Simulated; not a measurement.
# PdTlS2, a composed functional: a self-consistent calculation at fixed positions

Program: an electronic-structure code (development build), plane waves with its own PAW datasets. The cell is a known structure type with other elements put in, then strained and with its atoms displaced. It was generated, and needn't be a real material.

## Input

Lengths are in Å, energies in eV and positions fractional. Keys for the starting density, mixing and convergence are left out.

```yaml
crystal:
  lattice:
    - [1.750651, 2.947653, 0.034187]
    - [-1.745727, 2.94481, -0.029182]
    - [0.118393, 0.005399, 6.458346]
  atoms:
    - { symbol: Pd, position: [0.163059, 0.881314, 0.981094] }
    - { symbol: Tl, position: [0.998005, 0.977738, 0.52191] }
    - { symbol: S, position: [0.292367, 0.331538, 0.278482] }
    - { symbol: S, position: [0.728515, 0.607626, 0.729922] }
kpoints:
  mp_grid: { grid: [4, 4, 2], shift: [0, 0, 0] }
magnetization:
  spin_polarized: false
scf:
  occupations: { method: fermi_dirac }
hamiltonian:
  pseudopotentials: { kind: paw }
  xc: { preset: r2scan0, exx: 0.363 }
basis:
  ecutwfc: 500
```

## Result

The hybrid ran on the mesh above. Its free energy and density were then corrected to a 6×6×3 mesh, by adding the change that an r2SCAN run showed between the two meshes.

- Free energy: -20247.4901 eV per cell, -5061.8725 eV per atom (its zero depends on the PAW datasets)
- Valence electrons: 43
- k-points at the start of the run: 20
- Spin: not polarised

Electrons near each atom are the smooth valence density's integral over a sphere (radii in Å: Pd 1.40, Tl 1.40, S 1.32). The spheres may overlap, only waves up to 11 Å⁻¹ are summed, and the values aren't ionic charges.

| Atom | Electrons |
|---|---|
| Pd 1 | 17.30 |
| Tl 2 | 11.77 |
| S 3 | 5.48 |
| S 4 | 5.82 |

Long-wave Fourier components of the smooth valence density, as its integral over the cell times exp(-iG·r), in electrons:

| h k l | d, Å | Re | Im |
|---|---|---|---|
| 0 0 1 | 6.455 | 3.69 | 3.44 |
| 0 0 2 | 3.228 | 13.5 | 1.22 |
| 1 0 0 | 3.008 | 12.0 | -9.83 |
| 0 1 0 | 3.004 | 12.1 | 8.28 |
| 1 1 0 | 2.946 | 14.6 | -2.58 |
| 1 0 1 | 2.761 | -3.67 | -7.46 |
| 0 1 -1 | 2.756 | 6.56 | 5.50 |
| 1 0 -1 | 2.693 | 2.50 | -10.8 |
| 0 1 1 | 2.692 | -1.94 | 7.68 |
| 1 1 1 | 2.682 | 8.16 | -1.42 |
| 1 1 -1 | 2.679 | 1.16 | -6.30 |
| 1 0 2 | 2.237 | 12.1 | -7.64 |
| 0 1 -2 | 2.233 | 12.8 | 6.32 |
| 1 1 2 | 2.178 | 13.7 | -0.82 |

This state isn't known to be the ground state.
